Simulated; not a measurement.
# Zr6Ga2Fe, r2SCAN: a self-consistent calculation at fixed positions

Program: an electronic-structure code (development build), plane waves with its own PAW datasets. The cell is a known structure type with other elements put in, at an estimated volume. It was generated, and needn't be a real material.

## Input

Lengths are in Å, energies in eV and positions fractional. Keys for the starting density, mixing and convergence are left out.

```yaml
crystal:
  lattice:
    - [8.135672, 0.0, 0.0]
    - [-4.067836, 7.045702, 0.0]
    - [0.0, 0.0, 3.4515]
  atoms:
    - { symbol: Zr, position: [0.2531, 0.0, 0.5] }
    - { symbol: Zr, position: [0.7469, 0.7469, 0.5] }
    - { symbol: Zr, position: [0.0, 0.2531, 0.5] }
    - { symbol: Ga, position: [0.3333, 0.6667, 0.5] }
    - { symbol: Ga, position: [0.6667, 0.3333, 0.5] }
    - { symbol: Fe, position: [0.0, 0.0, 0.0] }
    - { symbol: Zr, position: [0.6035, 0.0, 0.0] }
    - { symbol: Zr, position: [0.3965, 0.3965, 0.0] }
    - { symbol: Zr, position: [0.0, 0.6035, 0.0] }
kpoints:
  mp_grid: { grid: [3, 3, 5], shift: [0.0, 0.0, 0.5] }
magnetization:
  spin_polarized: false
scf:
  occupations: { method: fermi_dirac }
  lower_state_search: "off"
hamiltonian:
  pseudopotentials: { kind: paw }
  xc: r2scan
basis:
  ecutwfc: 500
```

## Result

- Free energy: -37239.1563 eV per cell, -4137.6840 eV per atom (its zero depends on the PAW datasets)
- Energy extrapolated to zero smearing: -37238.9879 eV per cell
- Valence electrons: 114
- k-points at the start of the run: 12
- Spin: not polarised

Electrons near each atom are the smooth valence density's integral over a sphere (radii in Å: Zr 1.40, Ga 1.40, Fe 1.40). The spheres may overlap, only waves up to 11 Å⁻¹ are summed, and the values aren't ionic charges.

| Atom | Electrons |
|---|---|
| Zr 1 | 9.92 |
| Zr 2 | 9.92 |
| Zr 3 | 9.92 |
| Ga 4 | 12.07 |
| Ga 5 | 12.07 |
| Fe 6 | 15.81 |
| Zr 7 | 9.84 |
| Zr 8 | 9.84 |
| Zr 9 | 9.84 |

Long-wave Fourier components of the smooth valence density, as its integral over the cell times exp(-iG·r), in electrons:

| h k l | d, Å | Re | Im |
|---|---|---|---|
| 0 1 0 | 7.046 | 6.81 | 0.00 |
| 1 0 0 | 7.046 | 6.81 | 0.00 |
| 1 -1 0 | 7.046 | 6.80 | 0.00 |
| 1 1 0 | 4.068 | 15.7 | 1.10 |
| 1 -2 0 | 4.068 | 15.7 | 1.10 |
| 2 -1 0 | 4.068 | 15.7 | -1.10 |
| 0 2 0 | 3.523 | 6.24 | 0.00 |
| 2 0 0 | 3.523 | 6.24 | 0.00 |
| 2 -2 0 | 3.523 | 6.27 | 0.00 |
| 0 0 1 | 3.451 | -7.40 | 0.00 |
| 0 1 1 | 3.100 | 11.6 | 0.00 |
| 0 1 -1 | 3.100 | 11.6 | 0.00 |
| 1 0 1 | 3.100 | 11.6 | 0.00 |
| 1 0 -1 | 3.100 | 11.6 | 0.00 |

This state isn't known to be the ground state.
